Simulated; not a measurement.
# Tl2Ca2Pb2, r2SCANh: a self-consistent calculation at fixed positions

Program: an electronic-structure code (development build), plane waves with its own PAW datasets. The cell is a known structure type with other elements put in, then strained and with its atoms displaced. It was generated, and needn't be a real material.

## Input

Lengths are in Å, energies in eV and positions fractional. Keys for the starting density, mixing and convergence are left out.

```yaml
crystal:
  lattice:
    - [4.933795, 0.08833, -0.015111]
    - [-2.390401, 4.313321, -0.033059]
    - [-0.022677, -0.07038, 7.569623]
  atoms:
    - { symbol: Tl, position: [0.361625, 0.722452, 0.30335] }
    - { symbol: Tl, position: [0.691172, 0.299969, 0.769906] }
    - { symbol: Ca, position: [0.991055, 0.917515, 0.010433] }
    - { symbol: Ca, position: [0.044737, 0.033297, 0.537127] }
    - { symbol: Pb, position: [0.33305, 0.696541, 0.742877] }
    - { symbol: Pb, position: [0.691295, 0.360545, 0.234095] }
kpoints:
  mp_grid: { grid: [3, 3, 1], shift: [0, 0, 0] }
magnetization:
  spin_polarized: false
scf:
  occupations: { method: fermi_dirac, width: 0.0148 }
hamiltonian:
  pseudopotentials: { kind: paw }
  xc: r2scanh
basis:
  ecutwfc: 500
```

## Result

The hybrid ran on the mesh above. Its free energy and density were then corrected to a 4×4×3 mesh, by adding the change that an r2SCAN run showed between the two meshes.

- Free energy: -50398.7558 eV per cell, -8399.7926 eV per atom (its zero depends on the PAW datasets)
- Valence electrons: 74
- k-points at the start of the run: 5
- Spin: not polarised

Electrons near each atom are the smooth valence density's integral over a sphere (radii in Å: Tl 1.40, Ca 1.40, Pb 1.40). The spheres may overlap, only waves up to 11 Å⁻¹ are summed, and the values aren't ionic charges.

| Atom | Electrons |
|---|---|
| Tl 1 | 11.44 |
| Tl 2 | 11.51 |
| Ca 3 | 8.43 |
| Ca 4 | 8.43 |
| Pb 5 | 12.28 |
| Pb 6 | 12.18 |

Long-wave Fourier components of the smooth valence density, as its integral over the cell times exp(-iG·r), in electrons:

| h k l | d, Å | Re | Im |
|---|---|---|---|
| 0 0 1 | 7.569 | -1.46 | 2.10 |
| 1 0 0 | 4.358 | -4.22 | 0.67 |
| 0 1 0 | 4.355 | -1.25 | 4.22 |
| 1 -1 0 | 4.228 | -11.2 | -3.60 |
| 0 1 -1 | 3.805 | -1.69 | -3.04 |
| 1 0 -1 | 3.800 | -1.24 | 4.66 |
| 0 0 2 | 3.784 | -20.9 | 0.94 |
| 1 0 1 | 3.754 | 4.64 | 8.41 |
| 0 1 1 | 3.745 | -0.10 | 2.46 |
| 1 -1 1 | 3.697 | -3.20 | -8.13 |
| 1 -1 -1 | 3.684 | 3.77 | -4.54 |
| 0 1 -2 | 2.883 | 22.2 | 4.30 |
| 1 0 -2 | 2.878 | 19.8 | 2.03 |
| 1 0 2 | 2.837 | 23.0 | -8.69 |

This state isn't known to be the ground state.
